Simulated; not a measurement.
# LaRbO2, a composed functional: a self-consistent calculation at fixed positions

Program: an electronic-structure code (development build), plane waves with its own PAW datasets. The cell matches entry 1534328 of the Crystallography Open Database, at 1.047 times its volume per atom.

## Input

Lengths are in Å, energies in eV and positions fractional. Keys for the starting density, mixing and convergence are left out.

```yaml
crystal:
  lattice:
    - [1.89857595, 1.09614707, 6.64848902]
    - [-1.89857595, 1.09614707, 6.64848902]
    - [0.0, -2.19228397, 6.64848902]
  atoms:
    - { symbol: La, position: [0.5, 0.5, 0.5] }
    - { symbol: Rb, position: [0.0, 0.0, 0.0] }
    - { symbol: O, position: [0.22, 0.22, 0.22] }
    - { symbol: O, position: [0.78, 0.78, 0.78] }
kpoints:
  mp_grid: { grid: [6, 6, 6], shift: [0.5, 0.5, 0.5] }
magnetization:
  spin_polarized: false
scf:
  occupations: { method: cold, width: 0.0996 }
  lower_state_search: "off"
hamiltonian:
  pseudopotentials: { kind: paw }
  xc:
    exchange: { pbe: { weight: 1.0, kappa: 0.531, mu: 0.124 } }
    correlation: pbe
basis:
  ecutwfc: 420
```

## Result

- Free energy: -10478.9234 eV per cell, -2619.7309 eV per atom (its zero depends on the PAW datasets)
- Energy extrapolated to zero smearing: -10478.9234 eV per cell
- Valence electrons: 32
- k-points at the start of the run: 28
- Spin: not polarised

Electrons near each atom are the smooth valence density's integral over a sphere (radii in Å: La 1.40, Rb 1.40, O 0.95). The spheres may overlap, only waves up to 11 Å⁻¹ are summed, and the values aren't ionic charges.

| Atom | Electrons |
|---|---|
| La 1 | 8.32 |
| Rb 2 | 7.46 |
| O 3 | 5.59 |
| O 4 | 5.59 |

Long-wave Fourier components of the smooth valence density, as its integral over the cell times exp(-iG·r), in electrons:

| h k l | d, Å | Re | Im |
|---|---|---|---|
| 1 1 1 | 6.649 | -7.59 | 0.00 |
| 2 2 2 | 3.324 | 5.24 | 0.00 |
| 0 1 0 | 3.245 | 1.82 | 0.00 |
| 1 0 0 | 3.245 | 1.82 | 0.00 |
| 0 0 1 | 3.245 | 1.82 | 0.00 |
| 0 1 1 | 3.123 | -0.02 | 0.00 |
| 1 0 1 | 3.123 | -0.02 | 0.00 |
| 1 1 0 | 3.123 | -0.02 | 0.00 |
| 1 2 1 | 2.745 | 13.5 | 0.00 |
| 2 1 1 | 2.745 | 13.5 | 0.00 |
| 1 1 2 | 2.745 | 13.5 | 0.00 |
| 1 2 2 | 2.537 | 6.63 | 0.00 |
| 2 2 1 | 2.537 | 6.63 | 0.00 |
| 2 1 2 | 2.537 | 6.63 | 0.00 |

This state isn't known to be the ground state.
